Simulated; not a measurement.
# ScTiO3, PBE with spin-orbit coupling: a self-consistent calculation at fixed positions

Program: an electronic-structure code (development build), plane waves with its own PAW datasets. The cell is a known structure type with other elements put in, at an estimated volume. It was generated, and needn't be a real material.

## Input

Lengths are in Å, energies in eV and positions fractional. Keys for the starting density, mixing and convergence are left out.

```yaml
crystal:
  lattice:
    - [3.70912826, 0.0, 0.0]
    - [0.0, 3.70912826, 0.0]
    - [0.0, 0.0, 3.70912826]
  atoms:
    - { symbol: Sc, position: [0.5, 0.5, 0.5] }
    - { symbol: Ti, position: [0.0, 0.0, 0.0], spin: 1, spin_axis: [0.0, 0.0, 1.0] }
    - { symbol: O, position: [0.5, 0.0, 0.0] }
    - { symbol: O, position: [0.0, 0.5, 0.0] }
    - { symbol: O, position: [0.0, 0.0, 0.5] }
kpoints:
  mp_grid: { grid: [5, 5, 5], shift: [0.0, 0.0, 0.0] }
magnetization:
  noncollinear: true
  spin_orbit: true
scf:
  occupations: { method: fermi_dirac, width: 0.0402 }
hamiltonian:
  pseudopotentials: { kind: paw_fr }
  xc: pbe
basis:
  ecutwfc: 420
```

## Result

- Free energy: -6343.5069 eV per cell, -1268.7014 eV per atom (its zero depends on the PAW datasets)
- Energy extrapolated to zero smearing: -6343.4992 eV per cell
- Valence electrons: 41
- k-points at the start of the run: 18
- Spin: spinor wavefunctions, with every site's spin moment under 0.01 μB

Electrons near each atom are the smooth valence density's integral over a sphere (radii in Å: Sc 1.40, Ti 1.40, O 0.95). The spheres may overlap, only waves up to 11 Å⁻¹ are summed, and the values aren't ionic charges.

| Atom | Electrons |
|---|---|
| Sc 1 | 9.30 |
| Ti 2 | 13.28 |
| O 3 | 5.82 |
| O 4 | 5.82 |
| O 5 | 5.82 |

Long-wave Fourier components of the smooth valence density, as the integral over the cell of the density times exp(-iG·r), in electrons:

| h k l | d, Å | Re | Im |
|---|---|---|---|
| 0 0 1 | 3.709 | 6.10 | 0.00 |
| 0 1 0 | 3.709 | 6.10 | 0.00 |
| 1 0 0 | 3.709 | 6.10 | 0.00 |
| 0 1 1 | 2.623 | 7.97 | 0.00 |
| 0 1 -1 | 2.623 | 7.97 | 0.00 |
| 1 0 1 | 2.623 | 7.97 | 0.00 |
| 1 0 -1 | 2.623 | 7.97 | 0.00 |
| 1 1 0 | 2.623 | 7.97 | 0.00 |
| 1 -1 0 | 2.623 | 7.97 | 0.00 |
| 1 1 1 | 2.142 | -9.25 | 0.00 |
| 1 1 -1 | 2.142 | -9.25 | 0.00 |
| 1 -1 1 | 2.142 | -9.25 | 0.00 |
| 1 -1 -1 | 2.142 | -9.25 | 0.00 |
| 0 0 2 | 1.855 | 16.2 | 0.00 |

This state isn't known to be the ground state.
